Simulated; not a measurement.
# Ge2O8Cd2Li4, r2SCAN: a self-consistent calculation at fixed positions

Program: an electronic-structure code (development build), plane waves with its own PAW datasets. The cell matches entry 1530192 of the Crystallography Open Database, at 1.016 times its volume per atom.

## Input

Lengths are in Å, energies in eV and positions fractional. Keys for the starting density, mixing and convergence are left out.

```yaml
crystal:
  lattice:
    - [6.675359, 0.0, 0.0]
    - [0.0, 5.499129, 0.0]
    - [0.0, 0.0, 5.157318]
  atoms:
    - { symbol: Ge, position: [0.5, 0.187, 0.001] }
    - { symbol: Ge, position: [0.0, 0.813, 0.501] }
    - { symbol: O, position: [0.5, 0.194, 0.38] }
    - { symbol: O, position: [0.0, 0.806, 0.88] }
    - { symbol: O, position: [0.286, 0.34, 0.893] }
    - { symbol: O, position: [0.214, 0.66, 0.393] }
    - { symbol: O, position: [0.714, 0.34, 0.893] }
    - { symbol: O, position: [0.786, 0.66, 0.393] }
    - { symbol: Cd, position: [0.0, 0.179, 0.0] }
    - { symbol: Cd, position: [0.5, 0.821, 0.5] }
    - { symbol: Li, position: [0.259, 0.333, 0.51] }
    - { symbol: Li, position: [0.241, 0.667, 0.01] }
    - { symbol: Li, position: [0.741, 0.333, 0.51] }
    - { symbol: Li, position: [0.759, 0.667, 0.01] }
    - { symbol: O, position: [0.0, 0.16, 0.441] }
    - { symbol: O, position: [0.5, 0.84, 0.941] }
kpoints:
  mp_grid: { grid: [3, 4, 4], shift: [0.0, 0.0, 0.5] }
magnetization:
  spin_polarized: false
scf:
  occupations: { method: fermi_dirac, width: 0.0503 }
  lower_state_search: "off"
hamiltonian:
  pseudopotentials: { kind: paw }
  xc: r2scan
basis:
  ecutwfc: 500
```

## Result

- Free energy: -30520.3275 eV per cell, -1907.5205 eV per atom (its zero depends on the PAW datasets)
- Energy extrapolated to zero smearing: -30520.3275 eV per cell
- Valence electrons: 128
- k-points at the start of the run: 12
- Spin: not polarised

Electrons near each atom are the smooth valence density's integral over a sphere (radii in Å: Ge 1.40, O 0.95, Cd 1.40, Li 1.40). The spheres may overlap, only waves up to 11 Å⁻¹ are summed, and the values aren't ionic charges.

| Atom | Electrons |
|---|---|
| Ge 1 | 14.24 |
| Ge 2 | 14.24 |
| O 3 | 5.71 |
| O 4 | 5.71 |
| O 5 | 5.78 |
| O 6 | 5.78 |
| O 7 | 5.78 |
| O 8 | 5.78 |
| Cd 9 | 18.77 |
| Cd 10 | 18.77 |
| Li 11 | 3.76 |
| Li 12 | 3.76 |
| Li 13 | 3.76 |
| Li 14 | 3.76 |
| O 15 | 5.65 |
| O 16 | 5.65 |

Long-wave Fourier components of the smooth valence density, as its integral over the cell times exp(-iG·r), in electrons:

| h k l | d, Å | Re | Im |
|---|---|---|---|
| 0 1 0 | 5.499 | 17.2 | 0.00 |
| 1 1 0 | 4.244 | 0.00 | -3.00 |
| 1 -1 0 | 4.244 | 0.00 | 3.00 |
| 1 0 1 | 4.081 | 4.42 | 0.59 |
| 1 0 -1 | 4.081 | 4.42 | -0.59 |
| 0 1 1 | 3.762 | 1.33 | -38.0 |
| 0 1 -1 | 3.762 | -1.33 | -38.0 |
| 2 0 0 | 3.338 | 42.5 | 0.00 |
| 1 1 1 | 3.277 | 3.83 | 1.97 |
| 1 1 -1 | 3.277 | 3.83 | -1.97 |
| 1 -1 1 | 3.277 | 3.83 | 1.97 |
| 1 -1 -1 | 3.277 | 3.83 | -1.97 |
| 2 1 0 | 2.853 | 38.3 | 0.00 |
| 2 -1 0 | 2.853 | 38.3 | 0.00 |

This state isn't known to be the ground state.
